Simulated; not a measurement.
# S8Nb4Ag4, PBE: a self-consistent calculation at fixed positions

Program: an electronic-structure code (development build), plane waves with its own PAW datasets. The cell is a known structure type with other elements put in, at an estimated volume. It was generated, and needn't be a real material.

## Input

Lengths are in Å, energies in eV and positions fractional. Keys for the starting density, mixing and convergence are left out.

```yaml
crystal:
  lattice:
    - [13.029173, 0.0, 0.0]
    - [0.0, 3.874293, 0.0]
    - [0.0, 0.0, 6.184166]
  atoms:
    - { symbol: S, position: [0.4614, 0.25, 0.7631] }
    - { symbol: S, position: [0.0386, 0.75, 0.2631] }
    - { symbol: S, position: [0.9614, 0.25, 0.7369] }
    - { symbol: S, position: [0.5386, 0.75, 0.2369] }
    - { symbol: S, position: [0.2904, 0.25, 0.2282] }
    - { symbol: S, position: [0.2096, 0.75, 0.7282] }
    - { symbol: S, position: [0.7904, 0.25, 0.2718] }
    - { symbol: S, position: [0.7096, 0.75, 0.7718] }
    - { symbol: Nb, position: [0.13486, 0.25, 0.49455] }
    - { symbol: Nb, position: [0.36514, 0.75, 0.99455] }
    - { symbol: Nb, position: [0.63486, 0.25, 0.00545] }
    - { symbol: Nb, position: [0.86514, 0.75, 0.50545] }
    - { symbol: Ag, position: [0.4443, 0.25, 0.3944] }
    - { symbol: Ag, position: [0.0557, 0.75, 0.8944] }
    - { symbol: Ag, position: [0.9443, 0.25, 0.1056] }
    - { symbol: Ag, position: [0.5557, 0.75, 0.6056] }
kpoints:
  mp_grid: { grid: [2, 5, 3], shift: [0.0, 0.0, 0.0] }
magnetization:
  spin_polarized: false
scf:
  occupations: { method: fermi_dirac, width: 0.0181 }
  lower_state_search: "off"
hamiltonian:
  pseudopotentials: { kind: paw }
  xc: pbe
basis:
  ecutwfc: 420
```

## Result

- Free energy: -55790.2332 eV per cell, -3486.8896 eV per atom (its zero depends on the PAW datasets)
- Energy extrapolated to zero smearing: -55790.2195 eV per cell
- Valence electrons: 176
- k-points at the start of the run: 12
- Spin: not polarised

Electrons near each atom are the smooth valence density's integral over a sphere (radii in Å: S 1.32, Nb 1.40, Ag 1.40). The spheres may overlap, only waves up to 11 Å⁻¹ are summed, and the values aren't ionic charges.

| Atom | Electrons |
|---|---|
| S 1 | 5.58 |
| S 2 | 5.58 |
| S 3 | 5.58 |
| S 4 | 5.58 |
| S 5 | 5.49 |
| S 6 | 5.49 |
| S 7 | 5.49 |
| S 8 | 5.49 |
| Nb 9 | 11.08 |
| Nb 10 | 11.08 |
| Nb 11 | 11.08 |
| Nb 12 | 11.08 |
| Ag 13 | 18.48 |
| Ag 14 | 18.48 |
| Ag 15 | 18.48 |
| Ag 16 | 18.48 |

Long-wave Fourier components of the smooth valence density, as the integral over the cell of the density times exp(-iG·r), in electrons:

| h k l | d, Å | Re | Im |
|---|---|---|---|
| 2 0 0 | 6.515 | 47.2 | 0.00 |
| 1 0 1 | 5.587 | 19.5 | 0.00 |
| 1 0 -1 | 5.587 | 19.5 | 0.00 |
| 2 0 1 | 4.485 | 23.7 | 0.00 |
| 2 0 -1 | 4.485 | -23.7 | 0.00 |
| 3 0 1 | 3.554 | 48.4 | 0.00 |
| 3 0 -1 | 3.554 | 48.4 | 0.00 |
| 2 1 0 | 3.330 | 16.8 | 0.00 |
| 2 -1 0 | 3.330 | -16.8 | 0.00 |
| 0 1 1 | 3.283 | -33.8 | 0.00 |
| 0 1 -1 | 3.283 | 33.8 | 0.00 |
| 4 0 0 | 3.257 | -6.27 | 0.00 |
| 1 1 1 | 3.184 | 33.9 | 0.00 |
| 1 1 -1 | 3.184 | 33.9 | 0.00 |

This state isn't known to be the ground state.
